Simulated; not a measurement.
# Sm2Cs2Se6Zn2, r2SCAN: a self-consistent calculation at fixed positions

Program: an electronic-structure code (development build), plane waves with its own PAW datasets. The cell is disordered. It was generated, and needn't be a real material.

## Input

Lengths are in Å, energies in eV and positions fractional. Keys for the starting density, mixing and convergence are left out.

```yaml
crystal:
  lattice:
    - [7.365879, -0.466228, 1.737475]
    - [-0.119206, 8.865174, 0.419376]
    - [0.796928, 0.92718, 6.589336]
  atoms:
    - { symbol: Sm, position: [0.707065, 0.583833, 0.766401] }
    - { symbol: Sm, position: [0.506715, 0.35903, 0.452397] }
    - { symbol: Cs, position: [0.9924, 0.202772, 0.462983] }
    - { symbol: Cs, position: [0.118362, 0.920065, 0.983928] }
    - { symbol: Se, position: [0.552691, 0.992819, 0.545719] }
    - { symbol: Se, position: [0.161858, 0.652764, 0.631297] }
    - { symbol: Se, position: [0.652747, 0.76107, 0.326945] }
    - { symbol: Se, position: [0.380723, 0.654023, 0.182226] }
    - { symbol: Se, position: [0.668476, 0.92766, 0.905295] }
    - { symbol: Se, position: [0.118464, 0.325916, 0.877085] }
    - { symbol: Zn, position: [0.920296, 0.526401, 0.116381] }
    - { symbol: Zn, position: [0.720001, 0.183255, 0.07061] }
kpoints:
  mp_grid: { grid: [3, 2, 3], shift: [0.5, 0.0, 0.0] }
magnetization:
  spin_polarized: false
scf:
  occupations: { method: methfessel_paxton, width: 0.1264 }
hamiltonian:
  pseudopotentials: { kind: paw }
  xc: r2scan
basis:
  ecutwfc: 500
```

## Result

- Free energy: -67402.8834 eV per cell, -5616.9070 eV per atom (its zero depends on the PAW datasets)
- Energy extrapolated to zero smearing: -67402.8897 eV per cell
- Valence electrons: 170
- k-points at the start of the run: 10
- Spin: not polarised

Electrons near each atom are the smooth valence density's integral over a sphere (radii in Å: Sm 1.40, Cs 1.40, Se 1.40, Zn 1.40). The spheres may overlap, only waves up to 11 Å⁻¹ are summed, and the values aren't ionic charges.

| Atom | Electrons |
|---|---|
| Sm 1 | 13.58 |
| Sm 2 | 13.60 |
| Cs 3 | 6.69 |
| Cs 4 | 6.70 |
| Se 5 | 14.84 |
| Se 6 | 14.79 |
| Se 7 | 14.83 |
| Se 8 | 14.84 |
| Se 9 | 14.85 |
| Se 10 | 14.90 |
| Zn 11 | 10.94 |
| Zn 12 | 10.91 |

Long-wave Fourier components of the smooth valence density, as the integral over the cell of the density times exp(-iG·r), in electrons:

| h k l | d, Å | Re | Im |
|---|---|---|---|
| 0 1 0 | 8.647 | -13.7 | 18.0 |
| 1 0 0 | 7.087 | -19.3 | 22.6 |
| 0 0 1 | 6.170 | 4.78 | 3.59 |
| 1 -1 0 | 5.882 | -13.8 | 33.8 |
| 1 0 1 | 5.760 | 29.9 | 23.1 |
| 0 1 1 | 5.634 | 6.12 | 1.15 |
| 1 1 0 | 5.152 | -19.0 | 2.58 |
| 1 1 1 | 5.015 | -9.54 | -30.0 |
| 1 -1 1 | 4.600 | 2.01 | 9.01 |
| 0 1 -1 | 4.575 | -5.84 | -7.79 |
| 0 2 0 | 4.324 | -4.05 | -8.38 |
| 1 0 -1 | 4.009 | 16.2 | -7.27 |
| 1 -1 -1 | 3.982 | -6.77 | 15.1 |
| 0 2 1 | 3.968 | -1.62 | 22.2 |

This state isn't known to be the ground state. Spin polarisation was switched off, and a magnetic state may lie much lower.
